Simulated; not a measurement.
# MnSb2O6, r2SCAN: a self-consistent calculation at fixed positions

Program: an electronic-structure code (development build), plane waves with its own PAW datasets. The cell is strained, with displaced atoms. It was generated, and needn't be a real material.

## Input

Lengths are in Å, energies in eV and positions fractional. Keys for the starting density, mixing and convergence are left out.

```yaml
crystal:
  lattice:
    - [5.219869, 0.011803, 0.026035]
    - [-2.599708, 4.524184, -0.011221]
    - [0.023316, 0.001858, 4.673077]
  atoms:
    - { symbol: Mn, position: [0.974413, 0.959102, 0.011046] }
    - { symbol: Sb, position: [0.331304, 0.675536, 0.477216] }
    - { symbol: Sb, position: [0.670723, 0.317808, 0.482277] }
    - { symbol: O, position: [0.363454, 0.016268, 0.276088] }
    - { symbol: O, position: [0.994243, 0.341649, 0.269936] }
    - { symbol: O, position: [0.640178, 0.675253, 0.255903] }
    - { symbol: O, position: [0.995814, 0.64118, 0.722812] }
    - { symbol: O, position: [0.641144, 0.966606, 0.725696] }
    - { symbol: O, position: [0.357887, 0.382376, 0.71986] }
kpoints:
  mp_grid: { grid: [4, 4, 4], shift: [0.5, 0.5, 0.0] }
magnetization:
  spin_polarized: false
scf:
  occupations: { method: methfessel_paxton, width: 0.1465 }
  lower_state_search: "off"
hamiltonian:
  pseudopotentials: { kind: paw }
  xc: r2scan
basis:
  ecutwfc: 500
```

## Result

- Free energy: -20307.7497 eV per cell, -2256.4166 eV per atom (its zero depends on the PAW datasets)
- Energy extrapolated to zero smearing: -20307.7460 eV per cell
- Valence electrons: 81
- k-points at the start of the run: 32
- Spin: not polarised

Electrons near each atom are the smooth valence density's integral over a sphere (radii in Å: Mn 1.40, Sb 1.40, O 0.95). The spheres may overlap, only waves up to 11 Å⁻¹ are summed, and the values aren't ionic charges.

| Atom | Electrons |
|---|---|
| Mn 1 | 14.07 |
| Sb 2 | 14.12 |
| Sb 3 | 13.81 |
| O 4 | 5.87 |
| O 5 | 5.81 |
| O 6 | 5.79 |
| O 7 | 5.75 |
| O 8 | 5.75 |
| O 9 | 5.72 |

Long-wave Fourier components of the smooth valence density, as the integral over the cell of the density times exp(-iG·r), in electrons:

| h k l | d, Å | Re | Im |
|---|---|---|---|
| 0 0 1 | 4.673 | -14.5 | -3.74 |
| 1 0 0 | 4.532 | -1.58 | 2.47 |
| 0 1 0 | 4.530 | 0.16 | 4.35 |
| 1 -1 0 | 4.514 | -1.94 | 1.73 |
| 1 0 1 | 3.268 | 19.7 | 2.73 |
| 1 -1 1 | 3.260 | 21.9 | -0.35 |
| 0 1 1 | 3.254 | 17.1 | 1.72 |
| 0 1 -1 | 3.251 | 19.5 | 4.68 |
| 1 0 -1 | 3.239 | 19.5 | 1.65 |
| 1 -1 -1 | 3.233 | 21.7 | -2.27 |
| 1 1 0 | 2.619 | 11.3 | 3.71 |
| 2 -1 0 | 2.610 | 12.1 | -0.72 |
| 1 -2 0 | 2.609 | 14.2 | -5.20 |
| 0 0 2 | 2.337 | 1.56 | 1.01 |

This state isn't known to be the ground state. Spin polarisation was switched off, and a magnetic state may lie much lower.
